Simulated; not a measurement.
# Sn2As4Zn2, PBE: a self-consistent calculation at fixed positions

Program: an electronic-structure code (development build), plane waves with its own PAW datasets. The cell matches entry 2310651 of the Crystallography Open Database, at 1.022 times its volume per atom.

## Input

Lengths are in Å, energies in eV and positions fractional. Keys for the starting density, mixing and convergence are left out.

```yaml
crystal:
  lattice:
    - [0.0, 5.892626, 0.0]
    - [5.892626, 0.0, 0.0]
    - [2.946313, 2.946313, -5.892626]
  atoms:
    - { symbol: Sn, position: [0.5, 0.5, 0.0] }
    - { symbol: Sn, position: [0.25, 0.75, 0.5] }
    - { symbol: As, position: [0.375, 0.362, 0.75] }
    - { symbol: As, position: [0.638, 0.125, 0.25] }
    - { symbol: As, position: [0.875, 0.888, 0.75] }
    - { symbol: As, position: [0.112, 0.625, 0.25] }
    - { symbol: Zn, position: [0.0, 0.0, 0.0] }
    - { symbol: Zn, position: [0.75, 0.25, 0.5] }
kpoints:
  mp_grid: { grid: [4, 4, 3], shift: [0.0, 0.0, 0.0] }
magnetization:
  spin_polarized: false
scf:
  occupations: { method: fermi_dirac }
  lower_state_search: "off"
hamiltonian:
  pseudopotentials: { kind: paw }
  xc: pbe
basis:
  ecutwfc: 420
```

## Result

- Free energy: -38112.4290 eV per cell, -4764.0536 eV per atom (its zero depends on the PAW datasets)
- Energy extrapolated to zero smearing: -38112.4225 eV per cell
- Valence electrons: 112
- k-points at the start of the run: 17
- Spin: not polarised

Electrons near each atom are the smooth valence density's integral over a sphere (radii in Å: Sn 1.40, As 1.40, Zn 1.40). The spheres may overlap, only waves up to 11 Å⁻¹ are summed, and the values aren't ionic charges.

| Atom | Electrons |
|---|---|
| Sn 1 | 12.36 |
| Sn 2 | 12.36 |
| As 3 | 14.18 |
| As 4 | 14.18 |
| As 5 | 14.18 |
| As 6 | 14.18 |
| Zn 7 | 11.31 |
| Zn 8 | 11.31 |

Long-wave Fourier components of the smooth valence density, as its integral over the cell times exp(-iG·r), in electrons:

| h k l | d, Å | Re | Im |
|---|---|---|---|
| 0 1 0 | 5.271 | 0.65 | -0.65 |
| 0 1 1 | 5.271 | 0.65 | 0.65 |
| 1 0 0 | 5.271 | 0.65 | 0.65 |
| 1 0 1 | 5.271 | 0.65 | -0.65 |
| 1 1 0 | 3.402 | 35.9 | 43.4 |
| 1 1 2 | 3.402 | 35.9 | -43.4 |
| 1 -1 1 | 3.402 | 35.9 | 43.4 |
| 1 -1 -1 | 3.402 | 35.9 | -43.4 |
| 0 1 2 | 3.269 | -1.07 | 1.07 |
| 0 1 -1 | 3.269 | -1.07 | -1.07 |
| 1 0 2 | 3.269 | -1.07 | -1.07 |
| 1 0 -1 | 3.269 | -1.07 | 1.07 |
| 0 0 2 | 2.946 | -7.07 | 0.00 |
| 0 2 1 | 2.946 | -6.83 | 0.00 |

This state isn't known to be the ground state.
